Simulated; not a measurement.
# S2GdK, a composed functional: a self-consistent calculation at fixed positions

Program: an electronic-structure code (development build), plane waves with its own PAW datasets. The cell matches entry 2105801 of the Crystallography Open Database, at 1.000 times its volume per atom.

## Input

Lengths are in Å, energies in eV and positions fractional. Keys for the starting density, mixing and convergence are left out.

```yaml
crystal:
  lattice:
    - [2.035871, 3.52623, 0.0]
    - [-2.035871, 3.52623, 0.0]
    - [0.0, -2.35082, 7.300766]
  atoms:
    - { symbol: S, position: [0.23501, 0.23501, 0.70503] }
    - { symbol: S, position: [0.76499, 0.76499, 0.29497] }
    - { symbol: Gd, position: [0.5, 0.5, 0.5], spin: 7.0 }
    - { symbol: K, position: [0.0, 0.0, 0.0] }
kpoints:
  mp_grid: { grid: [3, 3, 2], shift: [0, 0, 0] }
magnetization:
  spin_polarized: true
scf:
  occupations: { method: gaussian, width: 0.0399 }
hamiltonian:
  pseudopotentials: { kind: paw }
  xc:
    exchange: hjs_pbesol
    correlation: pbesol
    exx: { coeff: 0.223, omega: 0.184 }
basis:
  ecutwfc: 420
```

## Result

The hybrid ran on the mesh above. Its free energy and density were then corrected to a 5×5×3 mesh, by adding the change that a PBEsol run showed between the two meshes.

- Free energy: -12565.2867 eV per cell, -3141.3217 eV per atom (its zero depends on the PAW datasets)
- Valence electrons: 39
- k-points at the start of the run: 8
- Spin: collinear
- Total spin moment of the cell: about 7.0 μB

Electrons near each atom are the smooth valence density's integral over a sphere (radii in Å: S 1.32, Gd 1.40, K 1.40). The spheres may overlap, only waves up to 11 Å⁻¹ are summed, and the values aren't ionic charges. The spin moments are the program's own, from other spheres that don't overlap.

| Atom | Electrons | Spin moment, μB |
|---|---|---|
| S 1 | 5.39 | -0.03 |
| S 2 | 5.39 | -0.03 |
| Gd 3 | 15.60 | 6.98 |
| K 4 | 7.85 | 0.00 |

Long-wave Fourier components of the smooth valence density, as its integral over the cell times exp(-iG·r), in electrons:

| h k l | d, Å | Re | Im |
|---|---|---|---|
| 0 0 1 | 7.301 | -11.0 | 0.00 |
| 0 0 2 | 3.650 | 11.8 | 0.00 |
| 1 1 -1 | 3.481 | -5.22 | 0.00 |
| 0 1 0 | 3.481 | -5.22 | 0.00 |
| 1 0 0 | 3.481 | -5.22 | 0.00 |
| 0 1 -1 | 3.357 | 10.5 | 0.00 |
| 1 0 -1 | 3.357 | 10.5 | 0.00 |
| 1 1 0 | 3.357 | 10.5 | 0.00 |
| 0 1 1 | 2.965 | 20.2 | 0.00 |
| 1 0 1 | 2.965 | 20.2 | 0.00 |
| 1 1 -2 | 2.965 | 20.2 | 0.00 |
| 0 1 -2 | 2.747 | -2.88 | 0.00 |
| 1 0 -2 | 2.747 | -2.88 | 0.00 |
| 1 1 1 | 2.747 | -2.88 | 0.00 |

This state isn't known to be the ground state.
